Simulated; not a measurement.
# PtSnZr, PBE: a self-consistent calculation at fixed positions

Program: an electronic-structure code (development build), plane waves with its own PAW datasets. The cell is a known structure type with other elements put in, at an estimated volume. It was generated, and needn't be a real material.

## Input

Lengths are in Å, energies in eV and positions fractional. Keys for the starting density, mixing and convergence are left out.

```yaml
crystal:
  lattice:
    - [0.0, 3.083902, 3.083902]
    - [3.083902, 0.0, 3.083902]
    - [3.083902, 3.083902, 0.0]
  atoms:
    - { symbol: Pt, position: [0.5, 0.5, 0.5] }
    - { symbol: Sn, position: [0.0, 0.0, 0.0] }
    - { symbol: Zr, position: [0.25, 0.25, 0.25] }
kpoints:
  mp_grid: { grid: [5, 5, 5], shift: [0.0, 0.0, 0.0] }
magnetization:
  spin_polarized: false
scf:
  occupations: { method: cold, width: 0.075 }
  lower_state_search: "off"
hamiltonian:
  pseudopotentials: { kind: paw }
  xc: pbe
basis:
  ecutwfc: 420
```

## Result

- Free energy: -22731.1314 eV per cell, -7577.0438 eV per atom (its zero depends on the PAW datasets)
- Energy extrapolated to zero smearing: -22731.1299 eV per cell
- Valence electrons: 44
- k-points at the start of the run: 10
- Spin: not polarised

Electrons near each atom are the smooth valence density's integral over a sphere (radii in Å: Pt 1.40, Sn 1.40, Zr 1.40). The spheres may overlap, only waves up to 11 Å⁻¹ are summed, and the values aren't ionic charges.

| Atom | Electrons |
|---|---|
| Pt 1 | 17.16 |
| Sn 2 | 12.63 |
| Zr 3 | 10.56 |

Long-wave Fourier components of the smooth valence density, as its integral over the cell times exp(-iG·r), in electrons:

| h k l | d, Å | Re | Im |
|---|---|---|---|
| 0 0 1 | 3.561 | -3.16 | -7.08 |
| 0 1 0 | 3.561 | -3.16 | -7.08 |
| 1 0 0 | 3.561 | -3.16 | -7.08 |
| 1 1 1 | 3.561 | -3.16 | 7.08 |
| 0 1 1 | 3.084 | 13.3 | 0.00 |
| 1 0 1 | 3.084 | 13.3 | 0.00 |
| 1 1 0 | 3.084 | 13.3 | 0.00 |
| 0 1 -1 | 2.181 | 16.9 | 0.00 |
| 1 0 -1 | 2.181 | 16.9 | 0.00 |
| 1 1 2 | 2.181 | 16.9 | 0.00 |
| 1 2 1 | 2.181 | 16.9 | 0.00 |
| 1 -1 0 | 2.181 | 16.9 | 0.00 |
| 2 1 1 | 2.181 | 16.9 | 0.00 |
| 1 1 -1 | 1.860 | -0.83 | -2.64 |

This state isn't known to be the ground state.
